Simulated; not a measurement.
# Ca4Ga4Pt4, PBE: a self-consistent calculation at fixed positions

Program: an electronic-structure code (development build), plane waves with its own PAW datasets. The cell is strained, with displaced atoms. It was generated, and needn't be a real material.

## Input

Lengths are in Å, energies in eV and positions fractional. Keys for the starting density, mixing and convergence are left out.

```yaml
crystal:
  lattice:
    - [7.113644, -0.02776, 0.040308]
    - [-0.017115, 4.413887, -0.092266]
    - [0.042614, -0.15822, 7.831787]
  atoms:
    - { symbol: Ca, position: [0.011401, 0.257565, 0.691556] }
    - { symbol: Ca, position: [0.495617, 0.760532, 0.190419] }
    - { symbol: Ca, position: [0.504319, 0.265869, 0.808493] }
    - { symbol: Ca, position: [0.998209, 0.750649, 0.316905] }
    - { symbol: Ga, position: [0.182184, 0.260782, 0.071389] }
    - { symbol: Ga, position: [0.328581, 0.735036, 0.574581] }
    - { symbol: Ga, position: [0.673303, 0.253074, 0.415843] }
    - { symbol: Ga, position: [0.828203, 0.706398, 0.92345] }
    - { symbol: Pt, position: [0.304265, 0.249837, 0.404367] }
    - { symbol: Pt, position: [0.195829, 0.747907, 0.900894] }
    - { symbol: Pt, position: [0.79065, 0.246438, 0.098154] }
    - { symbol: Pt, position: [0.704386, 0.784715, 0.59625] }
kpoints:
  mp_grid: { grid: [3, 4, 3], shift: [0.0, 0.0, 0.0] }
magnetization:
  spin_polarized: false
scf:
  occupations: { method: fermi_dirac }
  lower_state_search: "off"
hamiltonian:
  pseudopotentials: { kind: paw }
  xc: pbe
basis:
  ecutwfc: 420
```

## Result

- Free energy: -72502.1708 eV per cell, -6041.8476 eV per atom (its zero depends on the PAW datasets)
- Energy extrapolated to zero smearing: -72502.0557 eV per cell
- Valence electrons: 164
- k-points at the start of the run: 19
- Spin: not polarised

Electrons near each atom are the smooth valence density's integral over a sphere (radii in Å: Ca 1.40, Ga 1.40, Pt 1.40). The spheres may overlap, only waves up to 11 Å⁻¹ are summed, and the values aren't ionic charges.

| Atom | Electrons |
|---|---|
| Ca 1 | 8.53 |
| Ca 2 | 8.54 |
| Ca 3 | 8.53 |
| Ca 4 | 8.50 |
| Ga 5 | 12.08 |
| Ga 6 | 12.14 |
| Ga 7 | 12.13 |
| Ga 8 | 12.12 |
| Pt 9 | 17.03 |
| Pt 10 | 17.04 |
| Pt 11 | 17.01 |
| Pt 12 | 17.01 |

Long-wave Fourier components of the smooth valence density, as the integral over the cell of the density times exp(-iG·r), in electrons:

| h k l | d, Å | Re | Im |
|---|---|---|---|
| 0 0 1 | 7.826 | -0.31 | 0.05 |
| 1 0 0 | 7.113 | -1.15 | -0.13 |
| 1 0 1 | 5.293 | 22.6 | 2.12 |
| 1 0 -1 | 5.236 | 20.3 | -1.83 |
| 0 1 0 | 4.411 | -2.20 | -0.74 |
| 0 0 2 | 3.913 | 21.9 | 1.52 |
| 0 1 -1 | 3.912 | 19.7 | 0.57 |
| 0 1 1 | 3.777 | -27.9 | -2.09 |
| 1 -1 0 | 3.761 | -2.16 | -0.15 |
| 1 1 0 | 3.736 | -1.62 | 4.15 |
| 2 0 0 | 3.557 | -38.6 | -0.52 |
| 1 -1 1 | 3.445 | -9.97 | -3.41 |
| 1 0 2 | 3.445 | 15.0 | 0.38 |
| 1 0 -2 | 3.413 | -14.4 | -2.29 |

This state isn't known to be the ground state.
